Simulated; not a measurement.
# N6MgP4, a composed functional: a self-consistent calculation at fixed positions

Program: an electronic-structure code (development build), plane waves with its own PAW datasets. The cell is a known structure type with other elements put in, then strained and with its atoms displaced. It was generated, and needn't be a real material.

## Input

Lengths are in Å, energies in eV and positions fractional. Keys for the starting density, mixing and convergence are left out.

```yaml
crystal:
  lattice:
    - [3.160019, 5.501854, -0.018475]
    - [-3.140496, 5.490582, 0.016634]
    - [-0.017956, -0.000543, 3.309809]
  atoms:
    - { symbol: "N", position: [0.59556, 0.941609, 0.967881] }
    - { symbol: "N", position: [0.972667, 0.481838, 0.041281] }
    - { symbol: "N", position: [0.589582, 0.44688, 0.021644] }
    - { symbol: "N", position: [0.179108, 0.695942, 0.482588] }
    - { symbol: "N", position: [0.538263, 0.244507, 0.533751] }
    - { symbol: "N", position: [0.200542, 0.172567, 0.446568] }
    - { symbol: Mg, position: [0.958064, 0.979563, 0.028454] }
    - { symbol: P, position: [0.835981, 0.354878, 0.539227] }
    - { symbol: P, position: [0.33845, 0.828922, 0.502468] }
    - { symbol: P, position: [0.813845, 0.790195, 0.480517] }
    - { symbol: P, position: [0.350368, 0.32703, 0.035517] }
kpoints:
  mp_grid: { grid: [4, 4, 5], shift: [0.5, 0.0, 0.0] }
magnetization:
  spin_polarized: false
scf:
  occupations: { method: fermi_dirac }
  lower_state_search: "off"
hamiltonian:
  pseudopotentials: { kind: paw }
  xc: { exchange: { slater: 0.13, rpbe: 0.87 }, correlation: pbe }
basis:
  ecutwfc: 420
```

## Result

- Free energy: -7215.9893 eV per cell, -655.9990 eV per atom (its zero depends on the PAW datasets)
- Energy extrapolated to zero smearing: -7215.9060 eV per cell
- Valence electrons: 60
- k-points at the start of the run: 40
- Spin: not polarised

Electrons near each atom are the smooth valence density's integral over a sphere (radii in Å: N 1.02, Mg 1.40, P 1.39). The spheres may overlap, only waves up to 11 Å⁻¹ are summed, and the values aren't ionic charges.

| Atom | Electrons |
|---|---|
| N 1 | 4.64 |
| N 2 | 4.60 |
| N 3 | 4.61 |
| N 4 | 5.01 |
| N 5 | 4.70 |
| N 6 | 4.73 |
| Mg 7 | 9.32 |
| P 8 | 4.71 |
| P 9 | 5.45 |
| P 10 | 4.72 |
| P 11 | 5.02 |

Long-wave Fourier components of the smooth valence density, as its integral over the cell times exp(-iG·r), in electrons:

| h k l | d, Å | Re | Im |
|---|---|---|---|
| 1 1 0 | 5.496 | 3.42 | 5.27 |
| 1 0 0 | 5.474 | 3.52 | 1.18 |
| 0 1 0 | 5.458 | 3.65 | -2.70 |
| 0 0 1 | 3.310 | 3.20 | -2.96 |
| 2 1 0 | 3.172 | 1.37 | -1.32 |
| 1 2 0 | 3.163 | -0.03 | 5.42 |
| 1 -1 0 | 3.150 | 2.84 | -3.92 |
| 1 0 -1 | 2.845 | 5.16 | 11.3 |
| 0 1 1 | 2.842 | 2.26 | 0.67 |
| 1 1 -1 | 2.836 | 2.15 | 1.87 |
| 1 1 1 | 2.835 | 1.39 | 1.10 |
| 1 0 1 | 2.820 | 2.19 | 5.35 |
| 0 1 -1 | 2.818 | 2.34 | 0.53 |
| 2 2 0 | 2.748 | 7.77 | 6.88 |

This state isn't known to be the ground state.
